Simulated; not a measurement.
# B4Os6Lu2, PBE: a self-consistent calculation at fixed positions

Program: an electronic-structure code (development build), plane waves with its own PAW datasets. The cell is strained, with displaced atoms. It was generated, and needn't be a real material.

## Input

Lengths are in Å, energies in eV and positions fractional. Keys for the starting density, mixing and convergence are left out.

```yaml
crystal:
  lattice:
    - [5.353263, -0.063615, -0.026187]
    - [-2.731724, 4.55399, 0.046397]
    - [-0.029418, 0.0432, 5.862103]
  atoms:
    - { symbol: B, position: [0.306705, 0.654647, 0.007773] }
    - { symbol: B, position: [0.355166, 0.670837, 0.499415] }
    - { symbol: B, position: [0.657723, 0.306088, 0.015991] }
    - { symbol: B, position: [0.653019, 0.340439, 0.514257] }
    - { symbol: Os, position: [0.48947, 0.990651, 0.267499] }
    - { symbol: Os, position: [0.498474, 0.996365, 0.753877] }
    - { symbol: Os, position: [0.495807, 0.486081, 0.25946] }
    - { symbol: Os, position: [0.506006, 0.505071, 0.737038] }
    - { symbol: Os, position: [0.020458, 0.499114, 0.230578] }
    - { symbol: Os, position: [0.985254, 0.503535, 0.727162] }
    - { symbol: Lu, position: [0.975386, 0.005398, 0.996291] }
    - { symbol: Lu, position: [0.010444, 0.004083, 0.484552] }
kpoints:
  mp_grid: { grid: [4, 4, 3], shift: [0.0, 0.0, 0.5] }
magnetization:
  spin_polarized: false
scf:
  occupations: { method: fermi_dirac }
  lower_state_search: "off"
hamiltonian:
  pseudopotentials: { kind: paw }
  xc: pbe
basis:
  ecutwfc: 420
```

## Result

- Free energy: -98395.6314 eV per cell, -8199.6359 eV per atom (its zero depends on the PAW datasets)
- Energy extrapolated to zero smearing: -98395.5307 eV per cell
- Valence electrons: 158
- k-points at the start of the run: 26
- Spin: not polarised

Electrons near each atom are the smooth valence density's integral over a sphere (radii in Å: B 1.15, Os 1.40, Lu 1.40). The spheres may overlap, only waves up to 11 Å⁻¹ are summed, and the values aren't ionic charges.

| Atom | Electrons |
|---|---|
| B 1 | 3.84 |
| B 2 | 3.96 |
| B 3 | 3.63 |
| B 4 | 4.03 |
| Os 5 | 15.74 |
| Os 6 | 15.64 |
| Os 7 | 15.63 |
| Os 8 | 15.63 |
| Os 9 | 15.76 |
| Os 10 | 15.59 |
| Lu 11 | 23.16 |
| Lu 12 | 23.22 |

Long-wave Fourier components of the smooth valence density, as its integral over the cell times exp(-iG·r), in electrons:

| h k l | d, Å | Re | Im |
|---|---|---|---|
| 0 0 1 | 5.861 | -3.31 | -1.78 |
| 1 -1 0 | 4.655 | 12.4 | 2.59 |
| 1 0 0 | 4.558 | 12.0 | 0.45 |
| 0 1 0 | 4.521 | 12.8 | -0.89 |
| 1 -1 -1 | 3.674 | -3.15 | 6.19 |
| 1 -1 1 | 3.617 | 0.45 | 3.44 |
| 0 1 1 | 3.605 | -0.07 | -1.76 |
| 1 0 -1 | 3.600 | 6.57 | 5.08 |
| 1 0 1 | 3.597 | -1.29 | 2.26 |
| 0 1 -1 | 3.555 | 2.25 | 0.78 |
| 0 0 2 | 2.931 | -13.1 | 0.66 |
| 2 -1 0 | 2.676 | 19.7 | 5.57 |
| 1 -2 0 | 2.653 | 19.8 | 4.76 |
| 1 1 0 | 2.600 | 19.8 | 0.38 |

This state isn't known to be the ground state.
